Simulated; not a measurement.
# Na2MgC2O6, PBE: a self-consistent calculation at fixed positions

Program: an electronic-structure code (development build), plane waves with its own PAW datasets. The cell is disordered. It was generated, and needn't be a real material.

## Input

Lengths are in Å, energies in eV and positions fractional. Keys for the starting density, mixing and convergence are left out.

```yaml
crystal:
  lattice:
    - [4.877918, -0.150816, -1.028616]
    - [-0.734398, 4.620929, 0.052087]
    - [0.007847, -0.337569, 5.540238]
  atoms:
    - { symbol: Na, position: [0.899774, 0.357072, 0.134666] }
    - { symbol: Na, position: [0.120469, 0.507907, 0.677674] }
    - { symbol: Mg, position: [0.342698, 0.061411, 0.949359] }
    - { symbol: C, position: [0.039691, 0.886685, 0.190934] }
    - { symbol: C, position: [0.981206, 0.990366, 0.503309] }
    - { symbol: O, position: [0.644526, 0.186396, 0.484118] }
    - { symbol: O, position: [0.604431, 0.488051, 0.669641] }
    - { symbol: O, position: [0.353844, 0.728592, 0.246743] }
    - { symbol: O, position: [0.385826, 0.38054, 0.348755] }
    - { symbol: O, position: [0.343939, 0.955849, 0.537418] }
    - { symbol: O, position: [0.632494, 0.802955, 0.508055] }
kpoints:
  mp_grid: { grid: [4, 4, 4], shift: [0.5, 0.5, 0.5] }
magnetization:
  spin_polarized: false
scf:
  occupations: { method: fermi_dirac }
  lower_state_search: "off"
hamiltonian:
  pseudopotentials: { kind: paw }
  xc: pbe
basis:
  ecutwfc: 420
```

## Result

- Free energy: -8773.6725 eV per cell, -797.6066 eV per atom (its zero depends on the PAW datasets)
- Energy extrapolated to zero smearing: -8773.5758 eV per cell
- Valence electrons: 72
- k-points at the start of the run: 32
- Spin: not polarised

Electrons near each atom are the smooth valence density's integral over a sphere (radii in Å: Na 1.40, Mg 1.40, C 1.06, O 0.95). The spheres may overlap, only waves up to 11 Å⁻¹ are summed, and the values aren't ionic charges.

| Atom | Electrons |
|---|---|
| Na 1 | 8.40 |
| Na 2 | 8.41 |
| Mg 3 | 8.84 |
| C 4 | 3.37 |
| C 5 | 3.41 |
| O 6 | 5.44 |
| O 7 | 5.41 |
| O 8 | 5.47 |
| O 9 | 5.41 |
| O 10 | 5.53 |
| O 11 | 5.44 |

Long-wave Fourier components of the smooth valence density, as the integral over the cell of the density times exp(-iG·r), in electrons:

| h k l | d, Å | Re | Im |
|---|---|---|---|
| 0 0 1 | 5.413 | -13.9 | -3.25 |
| 1 0 0 | 4.785 | -7.44 | -8.97 |
| 0 1 0 | 4.579 | -0.34 | -3.66 |
| 1 0 -1 | 4.044 | 7.81 | -3.40 |
| 1 -1 0 | 3.699 | -10.3 | -3.21 |
| 0 1 -1 | 3.663 | 2.07 | -2.70 |
| 0 1 1 | 3.350 | 0.83 | -7.18 |
| 1 0 1 | 3.254 | 9.14 | -5.55 |
| 1 -1 -1 | 3.197 | -7.85 | -7.44 |
| 1 1 0 | 3.020 | -1.76 | -6.92 |
| 1 -1 1 | 2.928 | 0.09 | -5.79 |
| 1 1 -1 | 2.889 | -1.53 | -0.71 |
| 0 0 2 | 2.707 | 4.86 | -10.4 |
| 1 0 -2 | 2.610 | -12.9 | 15.1 |

This state isn't known to be the ground state.
